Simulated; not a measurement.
# Cu2YbClGe2, a composed functional: a self-consistent calculation at fixed positions

Program: an electronic-structure code (development build), plane waves with its own PAW datasets. The cell is a crystal's, with a point defect. It was generated, and needn't be a real material.

## Input

Lengths are in Å, energies in eV and positions fractional. Keys for the starting density, mixing and convergence are left out.

```yaml
crystal:
  lattice:
    - [2.052474, 3.73555, -0.042551]
    - [-2.228238, 3.837027, -0.019442]
    - [-0.038604, -0.059792, 6.869438]
  atoms:
    - { symbol: Cu, position: [0.300661, 0.334113, 0.704719], spin: 1.0 }
    - { symbol: Cu, position: [0.668343, 0.673649, 0.228624], spin: 1.0 }
    - { symbol: Yb, position: [0.977326, 0.018345, 0.004084], spin: 1.0 }
    - { symbol: Cl, position: [0.97366, 0.018406, 0.50319] }
    - { symbol: Ge, position: [0.348115, 0.332517, 0.252369] }
    - { symbol: Ge, position: [0.717467, 0.630545, 0.775519] }
kpoints:
  mp_grid: { grid: [5, 5, 3], shift: [0, 0, 0] }
magnetization:
  spin_polarized: true
scf:
  occupations: { method: fermi_dirac, width: 0.0208 }
hamiltonian:
  pseudopotentials: { kind: paw }
  xc:
    exchange: hjs_pbesol
    correlation: pbesol
    exx: { coeff: 0.348, omega: 0.227 }
basis:
  ecutwfc: 420
```

## Result

- Free energy: -36532.5462 eV per cell, -6088.7577 eV per atom (its zero depends on the PAW datasets)
- Energy extrapolated to zero smearing: -36532.5450 eV per cell
- Valence electrons: 97
- k-points at the start of the run: 38
- Spin: collinear, with every site's spin moment under 0.01 μB

Electrons near each atom are the smooth valence density's integral over a sphere (radii in Å: Cu 1.40, Yb 1.40, Cl 1.28, Ge 1.40). The spheres may overlap, only waves up to 11 Å⁻¹ are summed, and the values aren't ionic charges.

| Atom | Electrons |
|---|---|
| Cu 1 | 18.59 |
| Cu 2 | 18.64 |
| Yb 3 | 22.21 |
| Cl 4 | 6.14 |
| Ge 5 | 12.88 |
| Ge 6 | 12.95 |

Long-wave Fourier components of the smooth valence density, as its integral over the cell times exp(-iG·r), in electrons:

| h k l | d, Å | Re | Im |
|---|---|---|---|
| 0 0 1 | 6.868 | 15.1 | -1.19 |
| 0 1 0 | 3.801 | -5.22 | -3.75 |
| 1 1 0 | 3.783 | -7.03 | 0.26 |
| 1 0 0 | 3.650 | 1.44 | 3.81 |
| 0 0 2 | 3.434 | -26.4 | -9.94 |
| 1 1 -1 | 3.338 | 20.5 | -2.76 |
| 0 1 1 | 3.328 | 23.4 | 2.63 |
| 0 1 -1 | 3.323 | 3.68 | 7.83 |
| 1 1 1 | 3.289 | 8.02 | -9.38 |
| 1 0 -1 | 3.248 | 4.22 | 3.04 |
| 1 0 1 | 3.199 | 22.2 | 15.5 |
| 1 1 -2 | 2.565 | 36.3 | -2.46 |
| 0 1 2 | 2.550 | 34.2 | 0.23 |
| 0 1 -2 | 2.546 | 44.1 | -4.59 |

This state isn't known to be the ground state.
